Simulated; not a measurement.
# Th2Ga4, a composed functional: a self-consistent calculation at fixed positions

Program: an electronic-structure code (development build), plane waves with its own PAW datasets. The cell matches entry 1522653 of the Crystallography Open Database, at 0.992 times its volume per atom.

## Input

Lengths are in Å, energies in eV and positions fractional. Keys for the starting density, mixing and convergence are left out.

```yaml
crystal:
  lattice:
    - [0.0, 4.235765, 0.0]
    - [4.235765, 0.0, 0.0]
    - [2.117882, 2.117882, -7.331055]
  atoms:
    - { symbol: Th, position: [0.0, 0.0, 0.0] }
    - { symbol: Th, position: [0.75, 0.25, 0.5] }
    - { symbol: Ga, position: [0.4166, 0.4166, 0.1668] }
    - { symbol: Ga, position: [0.1666, 0.6666, 0.6668] }
    - { symbol: Ga, position: [0.3334, 0.8334, 0.3332] }
    - { symbol: Ga, position: [0.5834, 0.5834, 0.8332] }
kpoints:
  mp_grid: { grid: [3, 3, 2], shift: [0, 0, 0] }
magnetization:
  spin_polarized: false
scf:
  occupations: { method: fermi_dirac, width: 0.0116 }
hamiltonian:
  pseudopotentials: { kind: paw }
  xc:
    exchange: hjs_pbesol
    correlation: pbesol
    exx: { coeff: 0.167, omega: 0.169 }
basis:
  ecutwfc: 420
```

## Result

The hybrid ran on the mesh above. Its free energy and density were then corrected to a 5×5×3 mesh, by adding the change that a PBEsol run showed between the two meshes.

- Free energy: -41184.5543 eV per cell, -6864.0924 eV per atom (its zero depends on the PAW datasets)
- Valence electrons: 76
- k-points at the start of the run: 8
- Spin: not polarised

Electrons near each atom are the smooth valence density's integral over a sphere (radii in Å: Th 1.40, Ga 1.40). The spheres may overlap, only waves up to 11 Å⁻¹ are summed, and the values aren't ionic charges.

| Atom | Electrons |
|---|---|
| Th 1 | 8.44 |
| Th 2 | 8.44 |
| Ga 3 | 12.36 |
| Ga 4 | 12.36 |
| Ga 5 | 12.36 |
| Ga 6 | 12.36 |

Long-wave Fourier components of the smooth valence density, as its integral over the cell times exp(-iG·r), in electrons:

| h k l | d, Å | Re | Im |
|---|---|---|---|
| 0 1 0 | 4.069 | -12.0 | 12.0 |
| 0 1 1 | 4.069 | -12.0 | -12.0 |
| 1 0 0 | 4.069 | -12.0 | -12.0 |
| 1 0 1 | 4.069 | -12.0 | 12.0 |
| 0 0 2 | 3.666 | -9.61 | 0.00 |
| 0 1 -1 | 3.201 | 4.17 | 4.17 |
| 1 0 -1 | 3.201 | 4.17 | -4.17 |
| 0 1 2 | 3.201 | 4.17 | -4.17 |
| 1 0 2 | 3.201 | 4.17 | 4.17 |
| 1 1 0 | 2.773 | 23.5 | 0.00 |
| 1 1 2 | 2.773 | 23.5 | 0.00 |
| 1 -1 1 | 2.773 | 23.5 | 0.00 |
| 1 -1 -1 | 2.773 | 23.5 | 0.00 |
| 0 1 3 | 2.411 | 15.9 | 15.9 |

This state isn't known to be the ground state.
